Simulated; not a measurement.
# HoBi5, a composed functional: a self-consistent calculation at fixed positions

Program: an electronic-structure code (development build), plane waves with its own PAW datasets. The cell is a known structure type with other elements put in, at an estimated volume. It was generated, and needn't be a real material.

## Input

Lengths are in Å, energies in eV and positions fractional. Keys for the starting density, mixing and convergence are left out.

```yaml
crystal:
  lattice:
    - [3.238896, 5.609927, 0.0]
    - [-3.238896, 5.609927, 0.0]
    - [0.0, 0.0, 5.256569]
  atoms:
    - { symbol: Ho, position: [0.0, 0.0, 0.0] }
    - { symbol: Bi, position: [0.3333, 0.3334, 0.0] }
    - { symbol: Bi, position: [0.6666, 0.6667, 0.0] }
    - { symbol: Bi, position: [0.5, 0.5, 0.5] }
    - { symbol: Bi, position: [0.5, 0.0, 0.5] }
    - { symbol: Bi, position: [0.0, 0.5, 0.5] }
kpoints:
  mp_grid: { grid: [3, 3, 4], shift: [0.0, 0.0, 0.0] }
magnetization:
  spin_polarized: false
scf:
  occupations: { method: fermi_dirac }
  lower_state_search: "off"
hamiltonian:
  pseudopotentials: { kind: paw }
  xc: { exchange: { rpw86: 0.34, pbe: 0.66 }, correlation: pbe }
basis:
  ecutwfc: 420
```

## Result

- Free energy: -73466.7741 eV per cell, -12244.4623 eV per atom (its zero depends on the PAW datasets)
- Energy extrapolated to zero smearing: -73466.3815 eV per cell
- Valence electrons: 96
- k-points at the start of the run: 12
- Spin: not polarised

Electrons near each atom are the smooth valence density's integral over a sphere (radii in Å: Ho 1.40, Bi 1.40). The spheres may overlap, only waves up to 11 Å⁻¹ are summed, and the values aren't ionic charges.

| Atom | Electrons |
|---|---|
| Ho 1 | 18.82 |
| Bi 2 | 12.89 |
| Bi 3 | 12.89 |
| Bi 4 | 12.85 |
| Bi 5 | 12.85 |
| Bi 6 | 12.85 |

Long-wave Fourier components of the smooth valence density, as its integral over the cell times exp(-iG·r), in electrons:

| h k l | d, Å | Re | Im |
|---|---|---|---|
| 0 1 0 | 5.610 | -6.45 | 0.00 |
| 1 0 0 | 5.610 | -6.45 | 0.00 |
| 1 1 0 | 5.610 | -6.44 | 0.00 |
| 0 0 1 | 5.257 | 5.95 | 0.00 |
| 0 1 1 | 3.836 | 15.5 | 0.00 |
| 0 1 -1 | 3.836 | 15.5 | 0.00 |
| 1 0 1 | 3.836 | 15.5 | 0.00 |
| 1 0 -1 | 3.836 | 15.5 | 0.00 |
| 1 1 1 | 3.836 | 15.6 | 0.00 |
| 1 1 -1 | 3.836 | 15.6 | 0.00 |
| 1 -1 0 | 3.239 | 22.7 | 0.01 |
| 1 2 0 | 3.239 | 22.7 | -0.01 |
| 2 1 0 | 3.239 | 22.7 | 0.01 |
| 0 2 0 | 2.805 | 27.5 | 0.00 |

This state isn't known to be the ground state.
